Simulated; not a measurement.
# NaAgZr2F11, RPBE: a self-consistent calculation at fixed positions

Program: an electronic-structure code (development build), plane waves with its own PAW datasets. The cell is a known structure type with other elements put in, at an estimated volume. It was generated, and needn't be a real material.

## Input

Lengths are in Å, energies in eV and positions fractional. Keys for the starting density, mixing and convergence are left out.

```yaml
crystal:
  lattice:
    - [4.565323, 3.385196, 0.0]
    - [4.565323, -3.385196, 0.0]
    - [3.457109, 0.0, -7.013405]
  atoms:
    - { symbol: Na, position: [0.0, 0.0, 0.0] }
    - { symbol: Ag, position: [0.0, 0.0, 0.5] }
    - { symbol: Zr, position: [0.50626, 0.50626, 0.76292] }
    - { symbol: Zr, position: [0.49374, 0.49374, 0.23708] }
    - { symbol: F, position: [0.5, 0.5, 0.5] }
    - { symbol: F, position: [0.3281, 0.6719, 0.0] }
    - { symbol: F, position: [0.6719, 0.3281, 0.0] }
    - { symbol: F, position: [0.2454, 0.2454, 0.351] }
    - { symbol: F, position: [0.7546, 0.7546, 0.649] }
    - { symbol: F, position: [0.2671, 0.2671, 0.8907] }
    - { symbol: F, position: [0.7329, 0.7329, 0.1093] }
    - { symbol: F, position: [0.2215, 0.8121, 0.6846] }
    - { symbol: F, position: [0.1879, 0.7785, 0.3154] }
    - { symbol: F, position: [0.7785, 0.1879, 0.3154] }
    - { symbol: F, position: [0.8121, 0.2215, 0.6846] }
kpoints:
  mp_grid: { grid: [4, 4, 3], shift: [0.5, 0.5, 0.5] }
magnetization:
  spin_polarized: false
scf:
  occupations: { method: fermi_dirac }
  lower_state_search: "off"
hamiltonian:
  pseudopotentials: { kind: paw }
  xc: rpbe
basis:
  ecutwfc: 420
```

## Result

- Free energy: -26398.2028 eV per cell, -1759.8802 eV per atom (its zero depends on the PAW datasets)
- Energy extrapolated to zero smearing: -26398.1065 eV per cell
- Valence electrons: 129
- k-points at the start of the run: 16
- Spin: not polarised

Electrons near each atom are the smooth valence density's integral over a sphere (radii in Å: Na 1.40, Ag 1.40, Zr 1.40, F 0.96). The spheres may overlap, only waves up to 11 Å⁻¹ are summed, and the values aren't ionic charges.

| Atom | Electrons |
|---|---|
| Na 1 | 8.40 |
| Ag 2 | 18.42 |
| Zr 3 | 10.32 |
| Zr 4 | 10.32 |
| F 5 | 6.79 |
| F 6 | 6.77 |
| F 7 | 6.77 |
| F 8 | 6.77 |
| F 9 | 6.77 |
| F 10 | 6.75 |
| F 11 | 6.75 |
| F 12 | 6.76 |
| F 13 | 6.76 |
| F 14 | 6.76 |
| F 15 | 6.76 |

Long-wave Fourier components of the smooth valence density, as its integral over the cell times exp(-iG·r), in electrons:

| h k l | d, Å | Re | Im |
|---|---|---|---|
| 0 0 1 | 7.013 | -8.97 | 0.00 |
| 0 1 0 | 5.218 | 0.02 | 0.00 |
| 1 0 0 | 5.218 | 0.02 | 0.00 |
| 0 1 1 | 4.899 | -15.5 | 0.00 |
| 1 0 1 | 4.899 | -15.5 | 0.00 |
| 1 1 1 | 4.509 | -8.40 | 0.00 |
| 1 1 0 | 4.095 | 55.6 | 0.00 |
| 0 1 -1 | 3.715 | -9.75 | 0.00 |
| 1 0 -1 | 3.715 | -9.75 | 0.00 |
| 1 1 2 | 3.549 | 5.47 | 0.00 |
| 0 0 2 | 3.507 | 7.98 | 0.00 |
| 0 1 2 | 3.385 | 39.2 | 0.00 |
| 1 0 2 | 3.385 | 39.2 | 0.00 |
| 1 -1 0 | 3.385 | 36.4 | 0.00 |

This state isn't known to be the ground state.
